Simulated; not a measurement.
# Er4Nd2Si4, PBEsol: a self-consistent calculation at fixed positions

Program: an electronic-structure code (development build), plane waves with its own PAW datasets. The cell is a known structure type with other elements put in, at an estimated volume. It was generated, and needn't be a real material.

## Input

Lengths are in Å, energies in eV and positions fractional. Keys for the starting density, mixing and convergence are left out.

```yaml
crystal:
  lattice:
    - [0.0, 4.336121, 0.0]
    - [5.420152, -2.168061, 0.0]
    - [-0.425328, 2.168061, -9.142165]
  atoms:
    - { symbol: Er, position: [0.00122, 0.6746, 0.67216] }
    - { symbol: Er, position: [0.99878, 0.3254, 0.32784] }
    - { symbol: Nd, position: [0.2732, 0.9175, 0.3711] }
    - { symbol: Nd, position: [0.7268, 0.0825, 0.6289] }
    - { symbol: Si, position: [0.4911, 0.8594, 0.8772] }
    - { symbol: Si, position: [0.5089, 0.1406, 0.1228] }
    - { symbol: Si, position: [0.3535, 0.272, 0.565] }
    - { symbol: Si, position: [0.6465, 0.728, 0.435] }
    - { symbol: Er, position: [0.18766, 0.26765, 0.89233] }
    - { symbol: Er, position: [0.81234, 0.73235, 0.10767] }
kpoints:
  mp_grid: { grid: [5, 4, 2], shift: [0.0, 0.5, 0.0] }
magnetization:
  spin_polarized: false
scf:
  occupations: { method: fermi_dirac }
  lower_state_search: "off"
hamiltonian:
  pseudopotentials: { kind: paw }
  xc: pbesol
basis:
  ecutwfc: 420
```

## Result

- Free energy: -64847.4292 eV per cell, -6484.7429 eV per atom (its zero depends on the PAW datasets)
- Energy extrapolated to zero smearing: -64846.0943 eV per cell
- Valence electrons: 132
- k-points at the start of the run: 20
- Spin: not polarised

Electrons near each atom are the smooth valence density's integral over a sphere (radii in Å: Er 1.40, Nd 1.40, Si 1.40). The spheres may overlap, only waves up to 11 Å⁻¹ are summed, and the values aren't ionic charges.

| Atom | Electrons |
|---|---|
| Er 1 | 20.13 |
| Er 2 | 20.13 |
| Nd 3 | 12.21 |
| Nd 4 | 12.21 |
| Si 5 | 3.35 |
| Si 6 | 3.35 |
| Si 7 | 3.79 |
| Si 8 | 3.79 |
| Er 9 | 20.00 |
| Er 10 | 20.00 |

Long-wave Fourier components of the smooth valence density, as its integral over the cell times exp(-iG·r), in electrons:

| h k l | d, Å | Re | Im |
|---|---|---|---|
| 0 0 1 | 9.142 | -6.19 | 0.00 |
| 0 1 0 | 5.414 | 0.28 | 0.00 |
| 0 1 -1 | 4.756 | -5.12 | 0.00 |
| 0 0 2 | 4.571 | -9.79 | 0.00 |
| 0 1 1 | 4.566 | -4.02 | 0.00 |
| 1 0 0 | 3.946 | 37.8 | 0.00 |
| 1 -1 1 | 3.946 | 37.8 | 0.00 |
| 1 0 1 | 3.917 | 3.92 | 0.00 |
| 1 -1 0 | 3.917 | 3.92 | 0.00 |
| 0 1 -2 | 3.576 | -35.5 | 0.00 |
| 0 1 2 | 3.415 | 47.8 | 0.00 |
| 1 0 -1 | 3.386 | -13.0 | 0.00 |
| 1 -1 2 | 3.386 | -13.0 | 0.00 |
| 1 -1 -1 | 3.333 | 25.1 | 0.00 |

This state isn't known to be the ground state.
